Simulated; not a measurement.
# Mg4I4S4Cu4, a composed functional: a self-consistent calculation at fixed positions

Program: an electronic-structure code (development build), plane waves with its own PAW datasets. The cell is a known structure type with other elements put in, at an estimated volume. It was generated, and needn't be a real material.

## Input

Lengths are in Å, energies in eV and positions fractional. Keys for the starting density, mixing and convergence are left out.

```yaml
crystal:
  lattice:
    - [10.240103, 0.0, 0.0]
    - [0.0, 9.395867, 0.0]
    - [0.0, 0.0, 4.233562]
  atoms:
    - { symbol: Mg, position: [0.25, 0.22347, 0.5] }
    - { symbol: Mg, position: [0.75, 0.77653, 0.5] }
    - { symbol: I, position: [0.25, 0.9779, 0.0] }
    - { symbol: I, position: [0.75, 0.0221, 0.0] }
    - { symbol: Mg, position: [0.5, 0.5, 0.5] }
    - { symbol: Mg, position: [0.0, 0.5, 0.5] }
    - { symbol: S, position: [0.4852, 0.2428, 0.5] }
    - { symbol: S, position: [0.5148, 0.7572, 0.5] }
    - { symbol: S, position: [0.9852, 0.7572, 0.5] }
    - { symbol: S, position: [0.0148, 0.2428, 0.5] }
    - { symbol: I, position: [0.25, 0.5371, 0.0] }
    - { symbol: I, position: [0.75, 0.4629, 0.0] }
    - { symbol: Cu, position: [0.5758, 0.2064, 0.0] }
    - { symbol: Cu, position: [0.4242, 0.7936, 0.0] }
    - { symbol: Cu, position: [0.0758, 0.7936, 0.0] }
    - { symbol: Cu, position: [0.9242, 0.2064, 0.0] }
kpoints:
  mp_grid: { grid: [2, 2, 4], shift: [0.5, 0.0, 0.0] }
magnetization:
  spin_polarized: false
scf:
  occupations: { method: fermi_dirac }
  lower_state_search: "off"
hamiltonian:
  pseudopotentials: { kind: paw }
  xc: { exchange: r2scan, correlation: pbe }
basis:
  ecutwfc: 500
```

## Result

- Free energy: -67974.3632 eV per cell, -4248.3977 eV per atom (its zero depends on the PAW datasets)
- Energy extrapolated to zero smearing: -67974.3632 eV per cell
- Valence electrons: 208
- k-points at the start of the run: 6
- Spin: not polarised

Electrons near each atom are the smooth valence density's integral over a sphere (radii in Å: Mg 1.40, I 1.40, S 1.32, Cu 1.40). The spheres may overlap, only waves up to 11 Å⁻¹ are summed, and the values aren't ionic charges.

| Atom | Electrons |
|---|---|
| Mg 1 | 8.84 |
| Mg 2 | 8.84 |
| I 3 | 15.22 |
| I 4 | 15.22 |
| Mg 5 | 8.82 |
| Mg 6 | 8.82 |
| S 7 | 5.47 |
| S 8 | 5.47 |
| S 9 | 5.47 |
| S 10 | 5.47 |
| I 11 | 15.11 |
| I 12 | 15.11 |
| Cu 13 | 18.54 |
| Cu 14 | 18.54 |
| Cu 15 | 18.54 |
| Cu 16 | 18.54 |

Long-wave Fourier components of the smooth valence density, as its integral over the cell times exp(-iG·r), in electrons:

| h k l | d, Å | Re | Im |
|---|---|---|---|
| 0 1 0 | 9.396 | 5.95 | 0.00 |
| 1 1 0 | 6.923 | 23.2 | 0.00 |
| 1 -1 0 | 6.923 | -23.2 | 0.00 |
| 2 0 0 | 5.120 | 2.42 | 0.00 |
| 0 2 0 | 4.698 | -24.3 | 0.00 |
| 2 1 0 | 4.496 | -8.15 | 0.00 |
| 2 -1 0 | 4.496 | -8.15 | 0.00 |
| 1 2 0 | 4.270 | 5.91 | 0.00 |
| 1 -2 0 | 4.270 | -5.91 | 0.00 |
| 0 0 1 | 4.234 | 68.4 | 0.00 |
| 0 1 1 | 3.860 | 30.0 | 0.00 |
| 0 1 -1 | 3.860 | 30.0 | 0.00 |
| 1 1 1 | 3.612 | 52.5 | 0.00 |
| 1 1 -1 | 3.612 | 52.5 | 0.00 |

This state isn't known to be the ground state.
